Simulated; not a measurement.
# WBr6, r2SCAN with spin-orbit coupling: a self-consistent calculation at fixed positions

Program: an electronic-structure code (development build), plane waves with its own PAW datasets. The cell is a known structure type with other elements put in, then strained and with its atoms displaced. It was generated, and needn't be a real material.

## Input

Lengths are in Å, energies in eV and positions fractional. Keys for the starting density, mixing and convergence are left out.

```yaml
crystal:
  lattice:
    - [3.05445, 5.265846, -0.032921]
    - [-3.33891, 5.430079, -0.140597]
    - [-3.145752, 1.773275, 5.709295]
  atoms:
    - { symbol: W, position: [0.005035, 0.987461, 0.015356] }
    - { symbol: Br, position: [0.350044, 0.840894, 0.27213] }
    - { symbol: Br, position: [0.791996, 0.112808, 0.262157] }
    - { symbol: Br, position: [0.061821, 0.577709, 0.244423] }
    - { symbol: Br, position: [0.617517, 0.152163, 0.785063] }
    - { symbol: Br, position: [0.225589, 0.846626, 0.746567] }
    - { symbol: Br, position: [0.945749, 0.437332, 0.753698] }
kpoints:
  mp_grid: { grid: [4, 4, 3], shift: [0.5, 0.5, 0.0] }
magnetization:
  noncollinear: true
  spin_orbit: true
scf:
  occupations: { method: fermi_dirac }
hamiltonian:
  pseudopotentials: { kind: paw_fr }
  xc: r2scan
basis:
  ecutwfc: 500
```

## Result

- Free energy: -27111.1546 eV per cell, -3873.0221 eV per atom (its zero depends on the PAW datasets)
- Energy extrapolated to zero smearing: -27111.1520 eV per cell
- Valence electrons: 56
- k-points at the start of the run: 24
- Spin: spinor wavefunctions, with every site's spin moment under 0.01 μB

Electrons near each atom are the smooth valence density's integral over a sphere (radii in Å: W 1.40, Br 1.40). The spheres may overlap, only waves up to 11 Å⁻¹ are summed, and the values aren't ionic charges.

| Atom | Electrons |
|---|---|
| W 1 | 13.03 |
| Br 2 | 6.36 |
| Br 3 | 6.28 |
| Br 4 | 6.37 |
| Br 5 | 6.27 |
| Br 6 | 6.13 |
| Br 7 | 6.16 |

Long-wave Fourier components of the smooth valence density, as its integral over the cell times exp(-iG·r), in electrons:

| h k l | d, Å | Re | Im |
|---|---|---|---|
| 0 0 1 | 5.787 | 11.6 | -1.04 |
| 0 1 1 | 5.269 | 15.7 | -2.59 |
| 1 1 0 | 5.149 | 15.1 | 1.95 |
| 1 0 0 | 5.139 | 15.7 | -1.37 |
| 0 1 0 | 4.810 | 13.5 | 2.18 |
| 1 0 -1 | 4.537 | 10.8 | 2.65 |
| 1 1 1 | 4.488 | 11.9 | -0.23 |
| 1 1 -1 | 3.420 | 5.59 | 3.34 |
| 1 0 1 | 3.393 | 7.10 | -1.14 |
| 0 1 2 | 3.361 | 7.07 | -0.40 |
| 1 -1 -1 | 3.192 | 2.03 | 0.42 |
| 1 2 1 | 3.180 | -2.21 | 0.62 |
| 2 1 0 | 3.044 | -1.76 | -0.83 |
| 0 1 -1 | 3.013 | 3.93 | 1.21 |

This state isn't known to be the ground state.
